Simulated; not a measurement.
# Hg2Pr2Cs2Se6, PBE: a self-consistent calculation at fixed positions

Program: an electronic-structure code (development build), plane waves with its own PAW datasets. The cell is strained, with displaced atoms. It was generated, and needn't be a real material.

## Input

Lengths are in Å, energies in eV and positions fractional. Keys for the starting density, mixing and convergence are left out.

```yaml
crystal:
  lattice:
    - [4.35164, 0.0507, 0.042651]
    - [2.08385, -7.90727, -0.00337]
    - [-0.110537, -0.035283, -11.358449]
  atoms:
    - { symbol: Hg, position: [0.427651, 0.111456, 0.734607] }
    - { symbol: Hg, position: [0.583955, 0.908065, 0.238218] }
    - { symbol: Pr, position: [0.964441, 0.002329, 0.007922] }
    - { symbol: Pr, position: [0.978853, 0.031987, 0.507933] }
    - { symbol: Cs, position: [0.749277, 0.519248, 0.740599] }
    - { symbol: Cs, position: [0.237776, 0.483621, 0.259619] }
    - { symbol: Se, position: [0.390414, 0.239047, 0.966762] }
    - { symbol: Se, position: [0.612527, 0.732531, 0.445794] }
    - { symbol: Se, position: [0.612171, 0.740834, 0.048886] }
    - { symbol: Se, position: [0.34792, 0.244201, 0.544924] }
    - { symbol: Se, position: [0.083387, 0.878154, 0.74131] }
    - { symbol: Se, position: [0.934906, 0.119795, 0.235616] }
kpoints:
  mp_grid: { grid: [4, 3, 2], shift: [0.0, 0.0, 0.5] }
magnetization:
  spin_polarized: false
scf:
  occupations: { method: fermi_dirac }
  lower_state_search: "off"
hamiltonian:
  pseudopotentials: { kind: paw }
  xc: pbe
basis:
  ecutwfc: 420
```

## Result

- Free energy: -85664.3796 eV per cell, -7138.6983 eV per atom (its zero depends on the PAW datasets)
- Energy extrapolated to zero smearing: -85663.8500 eV per cell
- Valence electrons: 180
- k-points at the start of the run: 12
- Spin: not polarised

Electrons near each atom are the smooth valence density's integral over a sphere (radii in Å: Hg 1.40, Pr 1.40, Cs 1.40, Se 1.40). The spheres may overlap, only waves up to 11 Å⁻¹ are summed, and the values aren't ionic charges.

| Atom | Electrons |
|---|---|
| Hg 1 | 18.65 |
| Hg 2 | 18.65 |
| Pr 3 | 10.42 |
| Pr 4 | 10.43 |
| Cs 5 | 6.68 |
| Cs 6 | 6.70 |
| Se 7 | 15.00 |
| Se 8 | 14.92 |
| Se 9 | 15.04 |
| Se 10 | 15.28 |
| Se 11 | 15.02 |
| Se 12 | 15.11 |

Long-wave Fourier components of the smooth valence density, as its integral over the cell times exp(-iG·r), in electrons:

| h k l | d, Å | Re | Im |
|---|---|---|---|
| 0 0 1 | 11.357 | -0.39 | -2.38 |
| 0 1 0 | 7.931 | 57.9 | -3.87 |
| 0 1 1 | 6.520 | 18.5 | 1.94 |
| 0 1 -1 | 6.484 | -13.7 | 2.37 |
| 0 0 2 | 5.678 | -7.18 | -13.0 |
| 0 1 2 | 4.630 | -21.3 | -12.2 |
| 0 1 -2 | 4.604 | -13.7 | 6.43 |
| 1 0 0 | 4.220 | -25.2 | 0.55 |
| 1 1 0 | 4.171 | -26.0 | -1.78 |
| 1 0 -1 | 3.982 | -28.2 | 4.26 |
| 0 2 0 | 3.966 | -16.6 | -11.4 |
| 1 1 -1 | 3.937 | 14.6 | 2.67 |
| 1 0 1 | 3.930 | 24.0 | 5.45 |
| 1 1 1 | 3.894 | -11.2 | 4.80 |

This state isn't known to be the ground state.
